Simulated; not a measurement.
# Er2Cu3Nb2O2, PBEsol +U: a self-consistent calculation at fixed positions

Program: an electronic-structure code (development build), plane waves with its own PAW datasets. The cell is a known structure type with other elements put in, at an estimated volume. It was generated, and needn't be a real material.

## Input

Lengths are in Å, energies in eV and positions fractional. Keys for the starting density, mixing and convergence are left out.

```yaml
crystal:
  lattice:
    - [0.0, 3.739785, 0.0]
    - [3.739785, 0.0, 0.0]
    - [1.869892, 1.869892, -8.689991]
  atoms:
    - { symbol: Er, position: [0.5921, 0.5921, 0.8158], spin: 3.0 }
    - { symbol: Er, position: [0.4079, 0.4079, 0.1842], spin: -3.0 }
    - { symbol: Cu, position: [0.0, 0.0, 0.0], spin: 1.0 }
    - { symbol: Nb, position: [0.171, 0.171, 0.658], spin: -1.0 }
    - { symbol: Nb, position: [0.829, 0.829, 0.342], spin: 1.0 }
    - { symbol: Cu, position: [0.25, 0.75, 0.5], spin: -1.0 }
    - { symbol: Cu, position: [0.75, 0.25, 0.5], spin: 1.0 }
    - { symbol: O, position: [0.0, 0.5, 0.0], spin: 0.0 }
    - { symbol: O, position: [0.5, 0.0, 0.0], spin: 0.0 }
kpoints:
  mp_grid: { grid: [5, 5, 2], shift: [0.5, 0.5, 0.5] }
magnetization:
  spin_polarized: true
scf:
  occupations: { method: fermi_dirac }
hamiltonian:
  pseudopotentials: { kind: paw }
  xc: pbesol
  hubbard:
    projectors: all-electron-ortho-atomic
    sites:
      - { species: Cu, l: d, u_eff: 4.33 }
      - { species: Er, l: f, u_eff: 6.45 }
      - { species: Nb, l: d, u_eff: 0.98 }
      - { species: O, l: p, u_eff: 0.0 }
    v: [{ species: [Cu, O], l: [d, p], v: 1.37, r_cut: 2.244 }]
basis:
  ecutwfc: 420
```

## Result

- Free energy: -53815.4302 eV per cell, -5979.4922 eV per atom (its zero depends on the PAW datasets)
- Energy extrapolated to zero smearing: -53815.3235 eV per cell
- Valence electrons: 139
- k-points at the start of the run: 25
- Spin: collinear
- Total spin moment of the cell: about 0.1 μB

Electrons near each atom are the smooth valence density's integral over a sphere (radii in Å: Er 1.40, Cu 1.40, Nb 1.40, O 0.95). The spheres may overlap, only waves up to 11 Å⁻¹ are summed, and the values aren't ionic charges. The spin moments are the program's own, from other spheres that don't overlap.

| Atom | Electrons | Spin moment, μB |
|---|---|---|
| Er 1 | 20.05 | 3.04 |
| Er 2 | 20.05 | -3.05 |
| Cu 3 | 19.96 | 0.07 |
| Nb 4 | 11.78 | 0.51 |
| Nb 5 | 11.78 | -0.51 |
| Cu 6 | 19.61 | 0.00 |
| Cu 7 | 19.61 | 0.00 |
| O 8 | 5.71 | 0.03 |
| O 9 | 5.70 | 0.03 |

Long-wave Fourier components of the smooth valence density, as its integral over the cell times exp(-iG·r), in electrons:

| h k l | d, Å | Re | Im |
|---|---|---|---|
| 0 0 1 | 8.690 | -3.28 | 0.00 |
| 0 0 2 | 4.345 | 28.9 | 0.00 |
| 0 1 0 | 3.656 | -3.51 | 0.00 |
| 0 1 1 | 3.656 | -3.51 | 0.00 |
| 1 0 0 | 3.656 | -3.50 | 0.00 |
| 1 0 1 | 3.656 | -3.50 | 0.00 |
| 0 1 2 | 3.142 | 5.48 | 0.00 |
| 1 0 2 | 3.142 | 5.48 | 0.00 |
| 0 1 -1 | 3.142 | 5.49 | 0.00 |
| 1 0 -1 | 3.142 | 5.48 | 0.00 |
| 0 0 3 | 2.897 | -19.3 | 0.00 |
| 1 1 1 | 2.644 | 15.8 | 0.00 |
| 1 -1 0 | 2.644 | 15.8 | 0.00 |
| 0 1 3 | 2.546 | 44.9 | 0.00 |

This state isn't known to be the ground state. An open f shell has many self-consistent states, and a run often ends in a higher one.
